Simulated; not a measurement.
# P2Ag6O8, a composed functional: a self-consistent calculation at fixed positions

Program: an electronic-structure code (development build), plane waves with its own PAW datasets. The cell is strained, with displaced atoms. It was generated, and needn't be a real material.

## Input

Lengths are in Å, energies in eV and positions fractional. Keys for the starting density, mixing and convergence are left out.

```yaml
crystal:
  lattice:
    - [6.116662, -0.022013, -0.050855]
    - [-0.022013, 6.023469, -0.04329]
    - [-0.050855, -0.04329, 6.202019]
  atoms:
    - { symbol: P, position: [0.004121, 0.002187, 0.000809] }
    - { symbol: P, position: [0.49661, 0.499561, 0.501771] }
    - { symbol: Ag, position: [0.497955, 0.249863, 0.005942] }
    - { symbol: Ag, position: [0.749585, 0.999795, 0.50282] }
    - { symbol: Ag, position: [0.498971, 0.749561, 0.001555] }
    - { symbol: Ag, position: [0.253393, 0.99905, 0.502832] }
    - { symbol: Ag, position: [0.000347, 0.498308, 0.250198] }
    - { symbol: Ag, position: [0.002784, 0.503851, 0.750785] }
    - { symbol: O, position: [0.349075, 0.345645, 0.34499] }
    - { symbol: O, position: [0.838552, 0.152329, 0.158273] }
    - { symbol: O, position: [0.650813, 0.651735, 0.346751] }
    - { symbol: O, position: [0.151375, 0.848269, 0.16018] }
    - { symbol: O, position: [0.345801, 0.650221, 0.656024] }
    - { symbol: O, position: [0.841557, 0.841038, 0.844366] }
    - { symbol: O, position: [0.657967, 0.346608, 0.654932] }
    - { symbol: O, position: [0.160015, 0.154035, 0.844512] }
kpoints:
  mp_grid: { grid: [3, 3, 3], shift: [0.0, 0.0, 0.5] }
magnetization:
  spin_polarized: false
scf:
  occupations: { method: fermi_dirac }
  lower_state_search: "off"
hamiltonian:
  pseudopotentials: { kind: paw }
  xc: { exchange: slater, correlation: vwn5 }
basis:
  ecutwfc: 420
```

## Result

- Free energy: -50641.3575 eV per cell, -3165.0848 eV per atom (its zero depends on the PAW datasets)
- Energy extrapolated to zero smearing: -50641.3345 eV per cell
- Valence electrons: 172
- k-points at the start of the run: 14
- Spin: not polarised

Electrons near each atom are the smooth valence density's integral over a sphere (radii in Å: P 1.39, Ag 1.40, O 0.95). The spheres may overlap, only waves up to 11 Å⁻¹ are summed, and the values aren't ionic charges.

| Atom | Electrons |
|---|---|
| P 1 | 7.56 |
| P 2 | 8.09 |
| Ag 3 | 17.89 |
| Ag 4 | 17.89 |
| Ag 5 | 17.87 |
| Ag 6 | 17.89 |
| Ag 7 | 17.88 |
| Ag 8 | 17.90 |
| O 9 | 5.74 |
| O 10 | 5.66 |
| O 11 | 5.70 |
| O 12 | 5.70 |
| O 13 | 5.72 |
| O 14 | 5.67 |
| O 15 | 5.69 |
| O 16 | 5.68 |

Long-wave Fourier components of the smooth valence density, as its integral over the cell times exp(-iG·r), in electrons:

| h k l | d, Å | Re | Im |
|---|---|---|---|
| 0 0 1 | 6.201 | -0.27 | -0.27 |
| 1 0 0 | 6.116 | -0.94 | -0.56 |
| 0 1 0 | 6.023 | -0.26 | 0.26 |
| 1 0 -1 | 4.391 | -12.2 | -0.97 |
| 0 1 -1 | 4.351 | -11.0 | -0.22 |
| 1 0 1 | 4.319 | -11.6 | 0.38 |
| 1 -1 0 | 4.307 | -12.2 | -0.23 |
| 0 1 1 | 4.290 | -13.1 | 0.07 |
| 1 1 0 | 4.276 | -12.4 | 0.70 |
| 1 1 -1 | 3.556 | -0.36 | 0.72 |
| 1 -1 -1 | 3.540 | 0.63 | -0.25 |
| 1 -1 1 | 3.535 | 0.21 | -0.08 |
| 1 1 1 | 3.485 | -0.43 | -0.58 |
| 0 0 2 | 3.100 | 15.4 | -1.81 |

This state isn't known to be the ground state.
